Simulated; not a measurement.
# H6Mn2Be2, a composed functional: a self-consistent calculation at fixed positions

Program: an electronic-structure code (development build), plane waves with its own PAW datasets. The cell is a known structure type with other elements put in, at an estimated volume. It was generated, and needn't be a real material.

## Input

Lengths are in Å, energies in eV and positions fractional. Keys for the starting density, mixing and convergence are left out.

```yaml
crystal:
  lattice:
    - [4.11688105, 0.0, 0.0]
    - [0.0, 4.79456101, 0.0]
    - [-1.95497984, 0.0, 6.02754954]
  atoms:
    - { symbol: H, position: [0.907, 0.25, 0.6392] }
    - { symbol: H, position: [0.093, 0.75, 0.3608] }
    - { symbol: Mn, position: [0.1822, 0.75, 0.769] }
    - { symbol: Mn, position: [0.8178, 0.25, 0.231] }
    - { symbol: H, position: [0.6969, 0.4513, 0.8276] }
    - { symbol: H, position: [0.3031, 0.9513, 0.1724] }
    - { symbol: H, position: [0.3031, 0.5487, 0.1724] }
    - { symbol: H, position: [0.6969, 0.0487, 0.8276] }
    - { symbol: Be, position: [0.761, 0.25, 0.7614] }
    - { symbol: Be, position: [0.239, 0.75, 0.2386] }
kpoints:
  mp_grid: { grid: [5, 4, 3], shift: [0.0, 0.0, 0.5] }
magnetization:
  spin_polarized: false
scf:
  occupations: { method: fermi_dirac }
  lower_state_search: "off"
hamiltonian:
  pseudopotentials: { kind: paw }
  xc: { exchange: r2scan, correlation: pbe }
basis:
  ecutwfc: 500
```

## Result

- Free energy: -8073.4800 eV per cell, -807.3480 eV per atom (its zero depends on the PAW datasets)
- Energy extrapolated to zero smearing: -8073.4732 eV per cell
- Valence electrons: 40
- k-points at the start of the run: 24
- Spin: not polarised

Electrons near each atom are the smooth valence density's integral over a sphere (radii in Å: H 0.66, Mn 1.40, Be 1.31). The spheres may overlap, only waves up to 11 Å⁻¹ are summed, and the values aren't ionic charges.

| Atom | Electrons |
|---|---|
| H 1 | 0.80 |
| H 2 | 0.80 |
| Mn 3 | 13.64 |
| Mn 4 | 13.64 |
| H 5 | 0.80 |
| H 6 | 0.80 |
| H 7 | 0.80 |
| H 8 | 0.80 |
| Be 9 | 3.24 |
| Be 10 | 3.24 |

Long-wave Fourier components of the smooth valence density, as its integral over the cell times exp(-iG·r), in electrons:

| h k l | d, Å | Re | Im |
|---|---|---|---|
| 0 0 1 | 6.027 | 3.98 | 0.00 |
| 1 0 0 | 3.916 | 10.3 | 0.00 |
| 1 0 -1 | 3.875 | -16.0 | 0.00 |
| 0 1 1 | 3.752 | -19.0 | 0.00 |
| 0 1 -1 | 3.752 | 19.0 | 0.00 |
| 1 1 0 | 3.033 | 22.0 | 0.00 |
| 1 -1 0 | 3.033 | -22.0 | 0.00 |
| 1 1 -1 | 3.014 | 9.93 | 0.00 |
| 1 -1 -1 | 3.014 | -9.93 | 0.00 |
| 0 0 2 | 3.014 | -23.5 | 0.00 |
| 1 0 1 | 2.900 | 13.8 | 0.00 |
| 1 0 -2 | 2.851 | -10.6 | 0.00 |
| 0 1 2 | 2.552 | -4.94 | 0.00 |
| 0 1 -2 | 2.552 | 4.94 | 0.00 |

This state isn't known to be the ground state.
